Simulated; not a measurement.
# ONi6, PBE: a self-consistent calculation at fixed positions

Program: an electronic-structure code (development build), plane waves with its own PAW datasets. The cell is a crystal's, with a point defect. It was generated, and needn't be a real material.

## Input

Lengths are in Å, energies in eV and positions fractional. Keys for the starting density, mixing and convergence are left out.

```yaml
crystal:
  lattice:
    - [6.697392, 0.053251, 0.039786]
    - [0.026626, 3.465057, 0.028213]
    - [0.019893, 0.028213, 3.408913]
  atoms:
    - { symbol: O, position: [0.977507, 0.969339, 0.062693] }
    - { symbol: Ni, position: [0.026582, 0.565914, 0.362052] }
    - { symbol: Ni, position: [0.490136, 0.491562, 0.55411] }
    - { symbol: Ni, position: [0.226841, 0.93411, 0.599406] }
    - { symbol: Ni, position: [0.765624, 0.029663, 0.470204] }
    - { symbol: Ni, position: [0.228093, 0.487604, 0.951422] }
    - { symbol: Ni, position: [0.80514, 0.494112, 0.965237] }
kpoints:
  mp_grid: { grid: [3, 5, 5], shift: [0.0, 0.5, 0.0] }
magnetization:
  spin_polarized: false
scf:
  occupations: { method: fermi_dirac }
  lower_state_search: "off"
hamiltonian:
  pseudopotentials: { kind: paw }
  xc: pbe
basis:
  ecutwfc: 420
```

## Result

- Free energy: -35596.6958 eV per cell, -5085.2423 eV per atom (its zero depends on the PAW datasets)
- Energy extrapolated to zero smearing: -35596.4631 eV per cell
- Valence electrons: 114
- k-points at the start of the run: 38
- Spin: not polarised

Electrons near each atom are the smooth valence density's integral over a sphere (radii in Å: O 0.95, Ni 1.38). The spheres may overlap, only waves up to 11 Å⁻¹ are summed, and the values aren't ionic charges.

| Atom | Electrons |
|---|---|
| O 1 | 5.68 |
| Ni 2 | 19.39 |
| Ni 3 | 17.55 |
| Ni 4 | 18.44 |
| Ni 5 | 17.86 |
| Ni 6 | 18.68 |
| Ni 7 | 18.10 |

Long-wave Fourier components of the smooth valence density, as its integral over the cell times exp(-iG·r), in electrons:

| h k l | d, Å | Re | Im |
|---|---|---|---|
| 1 0 0 | 6.696 | 17.4 | -3.82 |
| 0 1 0 | 3.464 | -24.5 | 7.45 |
| 0 0 1 | 3.408 | -16.6 | 5.29 |
| 2 0 0 | 3.348 | -20.3 | 2.28 |
| 1 1 0 | 3.097 | 10.4 | 12.5 |
| 1 -1 0 | 3.058 | -6.15 | -2.05 |
| 1 0 1 | 3.052 | 22.0 | -13.9 |
| 1 0 -1 | 3.023 | 0.92 | 14.0 |
| 0 1 1 | 2.450 | -20.8 | -4.01 |
| 2 1 0 | 2.426 | -16.8 | 1.23 |
| 0 1 -1 | 2.410 | -23.1 | -6.01 |
| 2 0 1 | 2.402 | -15.7 | -9.11 |
| 2 -1 0 | 2.389 | -23.3 | -5.50 |
| 2 0 -1 | 2.375 | -12.9 | 22.7 |

This state isn't known to be the ground state.
